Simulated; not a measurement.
# FeNaO2, CAM-B3LYP: a self-consistent calculation at fixed positions

Program: an electronic-structure code (development build), plane waves with its own PAW datasets. The cell is a known structure type with other elements put in, at an estimated volume. It was generated, and needn't be a real material.

## Input

Lengths are in Å, energies in eV and positions fractional. Keys for the starting density, mixing and convergence are left out.

```yaml
crystal:
  lattice:
    - [1.485646, 2.573213, 0.0]
    - [-1.485646, 2.573213, 0.0]
    - [0.0, -1.715472, 5.411828]
  atoms:
    - { symbol: Fe, position: [0.5, 0.5, 0.5], spin: 4.0 }
    - { symbol: Na, position: [0.0, 0.0, 0.0] }
    - { symbol: O, position: [0.235, 0.235, 0.705] }
    - { symbol: O, position: [0.765, 0.765, 0.295] }
kpoints:
  mp_grid: { grid: [7, 7, 4], shift: [0, 0, 0] }
magnetization:
  spin_polarized: true
scf:
  occupations: { method: fermi_dirac }
hamiltonian:
  pseudopotentials: { kind: paw }
  xc: cam_b3lyp
basis:
  ecutwfc: 420
```

## Result

- Free energy: -7116.4347 eV per cell, -1779.1087 eV per atom (its zero depends on the PAW datasets)
- Energy extrapolated to zero smearing: -7116.4347 eV per cell
- Valence electrons: 37
- k-points at the start of the run: 60
- Spin: collinear
- Total spin moment of the cell: about 5.0 μB

Electrons near each atom are the smooth valence density's integral over a sphere (radii in Å: Fe 1.40, Na 1.40, O 0.95). The spheres may overlap, only waves up to 11 Å⁻¹ are summed, and the values aren't ionic charges. The spin moments are the program's own, from other spheres that don't overlap.

| Atom | Electrons | Spin moment, μB |
|---|---|---|
| Fe 1 | 15.72 | 4.05 |
| Na 2 | 8.56 | 0.01 |
| O 3 | 5.77 | 0.33 |
| O 4 | 5.77 | 0.33 |

Long-wave Fourier components of the smooth valence density, as its integral over the cell times exp(-iG·r), in electrons:

| h k l | d, Å | Re | Im |
|---|---|---|---|
| 0 0 1 | 5.412 | -9.08 | 0.00 |
| 0 0 2 | 2.706 | 9.66 | 0.00 |
| 1 0 0 | 2.542 | -3.11 | 0.00 |
| 1 1 -1 | 2.542 | -3.11 | 0.00 |
| 0 1 0 | 2.542 | -3.11 | 0.00 |
| 1 0 -1 | 2.453 | 8.26 | 0.00 |
| 0 1 -1 | 2.453 | 8.26 | 0.00 |
| 1 1 0 | 2.453 | 8.26 | 0.00 |
| 1 0 1 | 2.173 | 21.0 | 0.00 |
| 0 1 1 | 2.173 | 21.0 | 0.00 |
| 1 1 -2 | 2.173 | 21.0 | 0.00 |
| 0 1 -2 | 2.017 | -0.25 | 0.00 |
| 1 0 -2 | 2.017 | -0.25 | 0.00 |
| 1 1 1 | 2.017 | -0.25 | 0.00 |

This state isn't known to be the ground state. A hybrid can settle in a wrong state on a partly filled d or f shell, so these values are doubtful.
